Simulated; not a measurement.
# Cs2Se2Tl2Cl2, r2SCAN50: a self-consistent calculation at fixed positions

Program: an electronic-structure code (development build), plane waves with its own PAW datasets. The cell is a known structure type with other elements put in, at an estimated volume. It was generated, and needn't be a real material.

## Input

Lengths are in Å, energies in eV and positions fractional. Keys for the starting density, mixing and convergence are left out.

```yaml
crystal:
  lattice:
    - [4.71457, 0.0, 0.0]
    - [2.357285, -7.641708, 0.0]
    - [0.0, 0.0, -7.454017]
  atoms:
    - { symbol: Cs, position: [0.39647, 0.20706, 0.25] }
    - { symbol: Cs, position: [0.60353, 0.79294, 0.75] }
    - { symbol: Se, position: [0.29755, 0.4049, 0.75] }
    - { symbol: Se, position: [0.70245, 0.5951, 0.25] }
    - { symbol: Tl, position: [0.88317, 0.23366, 0.75] }
    - { symbol: Tl, position: [0.11683, 0.76634, 0.25] }
    - { symbol: Cl, position: [0.0, 0.0, 0.5] }
    - { symbol: Cl, position: [0.0, 0.0, 0.0] }
kpoints:
  mp_grid: { grid: [2, 1, 1], shift: [0, 0, 0] }
magnetization:
  spin_polarized: false
scf:
  occupations: { method: fermi_dirac }
hamiltonian:
  pseudopotentials: { kind: paw }
  xc: r2scan50
basis:
  ecutwfc: 500
```

## Result

The hybrid ran on the mesh above. Its free energy and density were then corrected to a 4×3×3 mesh, by adding the change that an r2SCAN run showed between the two meshes.

- Free energy: -47407.6209 eV per cell, -5925.9526 eV per atom (its zero depends on the PAW datasets)
- Valence electrons: 90
- k-points at the start of the run: 2
- Spin: not polarised

Electrons near each atom are the smooth valence density's integral over a sphere (radii in Å: Cs 1.40, Se 1.40, Tl 1.40, Cl 1.28). The spheres may overlap, only waves up to 11 Å⁻¹ are summed, and the values aren't ionic charges.

| Atom | Electrons |
|---|---|
| Cs 1 | 6.69 |
| Cs 2 | 6.69 |
| Se 3 | 14.96 |
| Se 4 | 14.96 |
| Tl 5 | 11.32 |
| Tl 6 | 11.32 |
| Cl 7 | 6.30 |
| Cl 8 | 6.30 |

Long-wave Fourier components of the smooth valence density, as its integral over the cell times exp(-iG·r), in electrons:

| h k l | d, Å | Re | Im |
|---|---|---|---|
| 0 1 0 | 7.642 | -6.08 | 0.00 |
| 0 1 1 | 5.336 | 24.7 | 0.00 |
| 0 1 -1 | 5.336 | -24.7 | 0.00 |
| 1 0 0 | 4.505 | 8.15 | 0.00 |
| 1 1 0 | 4.505 | 8.15 | 0.00 |
| 1 0 1 | 3.856 | 7.21 | 0.00 |
| 1 0 -1 | 3.856 | -7.21 | 0.00 |
| 1 1 1 | 3.856 | -7.21 | 0.00 |
| 1 1 -1 | 3.856 | 7.21 | 0.00 |
| 0 2 0 | 3.821 | -5.81 | 0.00 |
| 0 0 2 | 3.727 | -40.8 | 0.00 |
| 1 2 0 | 3.460 | 20.7 | 0.00 |
| 1 -1 0 | 3.460 | 20.7 | 0.00 |
| 0 2 1 | 3.400 | -22.6 | 0.00 |

This state isn't known to be the ground state.
